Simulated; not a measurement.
# Pb2Ge2S8Li4, r2SCAN: a self-consistent calculation at fixed positions

Program: an electronic-structure code (development build), plane waves with its own PAW datasets. The cell is a slab in vacuum. It was generated, and needn't be a real material.

## Input

Lengths are in Å, energies in eV and positions fractional. Keys for the starting density, mixing and convergence are left out.

```yaml
crystal:
  lattice:
    - [6.180469, 0.0, 0.0]
    - [-0.994152, -6.086713, 0.0]
    - [0.0, 0.0, 24.53074315]
  atoms:
    - { symbol: Pb, position: [0.90146, 0.890411, 0.35544281] }
    - { symbol: Pb, position: [0.35994, 0.374373, 0.54035364] }
    - { symbol: Ge, position: [0.384985, 0.391257, 0.34650398] }
    - { symbol: Ge, position: [0.866917, 0.890615, 0.54661546] }
    - { symbol: S, position: [0.027114, 0.040749, 0.47130023] }
    - { symbol: S, position: [0.540304, 0.555655, 0.65349603] }
    - { symbol: S, position: [0.040391, 0.414245, 0.35145884] }
    - { symbol: S, position: [0.511019, 0.928588, 0.54339103] }
    - { symbol: S, position: [0.569287, 0.549748, 0.43220641] }
    - { symbol: S, position: [0.012989, 0.06335, 0.62341935] }
    - { symbol: S, position: [0.433768, 0.074857, 0.34849748] }
    - { symbol: S, position: [0.889104, 0.519635, 0.5490583] }
    - { symbol: Li, position: [0.913352, 0.411359, 0.43983069] }
    - { symbol: Li, position: [0.349447, 0.88974, 0.64868409] }
    - { symbol: Li, position: [0.371808, 0.890428, 0.45100481] }
    - { symbol: Li, position: [0.904506, 0.394369, 0.63987147] }
kpoints:
  mp_grid: { grid: [3, 3, 1], shift: [0.0, 0.5, 0.0] }
magnetization:
  spin_polarized: false
scf:
  occupations: { method: fermi_dirac }
  lower_state_search: "off"
hamiltonian:
  pseudopotentials: { kind: paw }
  xc: r2scan
efield:
  axis: 3
  dipole_correction: true
  amplitude: -0.162
basis:
  ecutwfc: 500
```

## Result

- Free energy: -40524.0629 eV per cell, -2532.7539 eV per atom (its zero depends on the PAW datasets)
- Energy extrapolated to zero smearing: -40523.9348 eV per cell
- Valence electrons: 116
- k-points at the start of the run: 5
- Spin: not polarised

Electrons near each atom are the smooth valence density's integral over a sphere (radii in Å: Pb 1.40, Ge 1.40, S 1.32, Li 1.40). The spheres may overlap, only waves up to 11 Å⁻¹ are summed, and the values aren't ionic charges.

| Atom | Electrons |
|---|---|
| Pb 1 | 11.69 |
| Pb 2 | 11.74 |
| Ge 3 | 13.26 |
| Ge 4 | 13.18 |
| S 5 | 5.35 |
| S 6 | 5.07 |
| S 7 | 5.37 |
| S 8 | 5.33 |
| S 9 | 5.21 |
| S 10 | 5.32 |
| S 11 | 5.46 |
| S 12 | 5.28 |
| Li 13 | 2.76 |
| Li 14 | 2.43 |
| Li 15 | 2.62 |
| Li 16 | 2.74 |

Long-wave Fourier components of the smooth valence density, as its integral over the cell times exp(-iG·r), in electrons:

| h k l | d, Å | Re | Im |
|---|---|---|---|
| 0 0 1 | 24.531 | -89.5 | -12.8 |
| 0 0 2 | 12.265 | 31.3 | 9.47 |
| 0 0 3 | 8.177 | 14.9 | 10.3 |
| 0 0 4 | 6.133 | -22.0 | -31.5 |
| 1 0 0 | 6.100 | 1.43 | 0.14 |
| 0 1 0 | 6.087 | -0.02 | -2.58 |
| 1 0 1 | 5.919 | -7.81 | -0.74 |
| 1 0 -1 | 5.919 | 2.76 | -2.93 |
| 0 1 1 | 5.908 | -7.00 | 2.38 |
| 0 1 -1 | 5.908 | 3.74 | -1.27 |
| 1 0 2 | 5.462 | 10.2 | 2.60 |
| 1 0 -2 | 5.462 | -2.11 | 7.24 |
| 0 1 2 | 5.452 | 10.3 | 0.03 |
| 0 1 -2 | 5.452 | -0.91 | 6.99 |

This state isn't known to be the ground state.
